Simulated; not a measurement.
# Mo2Pb4, r2SCANh: a self-consistent calculation at fixed positions

Program: an electronic-structure code (development build), plane waves with its own PAW datasets. The cell is a known structure type with other elements put in, then strained and with its atoms displaced. It was generated, and needn't be a real material.

## Input

Lengths are in Å, energies in eV and positions fractional. Keys for the starting density, mixing and convergence are left out.

```yaml
crystal:
  lattice:
    - [-3.17231, 3.211443, 2.728902]
    - [3.201438, -3.121979, 2.65837]
    - [3.215485, 3.165155, -2.624319]
  atoms:
    - { symbol: Mo, position: [0.292722, 0.291795, 0.006565] }
    - { symbol: Mo, position: [0.807798, 0.779135, 0.005724] }
    - { symbol: Pb, position: [0.626072, 0.110763, 0.809899] }
    - { symbol: Pb, position: [0.121419, 0.335676, 0.512546] }
    - { symbol: Pb, position: [0.32479, 0.831891, 0.220515] }
    - { symbol: Pb, position: [0.856618, 0.622444, 0.417367] }
kpoints:
  mp_grid: { grid: [3, 3, 2], shift: [0, 0, 0] }
magnetization:
  spin_polarized: false
scf:
  occupations: { method: fermi_dirac }
hamiltonian:
  pseudopotentials: { kind: paw }
  xc: r2scanh
basis:
  ecutwfc: 500
```

## Result

The hybrid ran on the mesh above. Its free energy and density were then corrected to a 4×4×4 mesh, by adding the change that an r2SCAN run showed between the two meshes.

- Free energy: -57605.2580 eV per cell, -9600.8763 eV per atom (its zero depends on the PAW datasets)
- Valence electrons: 84
- k-points at the start of the run: 10
- Spin: not polarised

Electrons near each atom are the smooth valence density's integral over a sphere (radii in Å: Mo 1.40, Pb 1.40). The spheres may overlap, only waves up to 11 Å⁻¹ are summed, and the values aren't ionic charges.

| Atom | Electrons |
|---|---|
| Mo 1 | 13.08 |
| Mo 2 | 13.14 |
| Pb 3 | 12.50 |
| Pb 4 | 12.51 |
| Pb 5 | 12.57 |
| Pb 6 | 12.68 |

Long-wave Fourier components of the smooth valence density, as its integral over the cell times exp(-iG·r), in electrons:

| h k l | d, Å | Re | Im |
|---|---|---|---|
| 0 0 1 | 4.552 | 7.71 | -5.70 |
| 1 -1 0 | 4.492 | 3.84 | -1.64 |
| 1 0 0 | 4.182 | 2.78 | -1.17 |
| 0 1 0 | 4.146 | -0.48 | 0.84 |
| 1 0 -1 | 4.104 | -3.97 | 5.20 |
| 0 1 -1 | 4.048 | -4.20 | -3.42 |
| 1 -1 -1 | 3.208 | 15.3 | -1.69 |
| 1 -1 1 | 3.187 | 3.88 | -2.67 |
| 1 1 -1 | 2.692 | 12.6 | 12.0 |
| 1 0 1 | 2.569 | -16.3 | -2.40 |
| 0 1 1 | 2.566 | 20.6 | 4.70 |
| 2 -1 0 | 2.538 | 18.3 | 0.21 |
| 2 -1 -1 | 2.525 | -14.1 | -0.75 |
| 1 0 -2 | 2.515 | 22.2 | -0.58 |

This state isn't known to be the ground state.
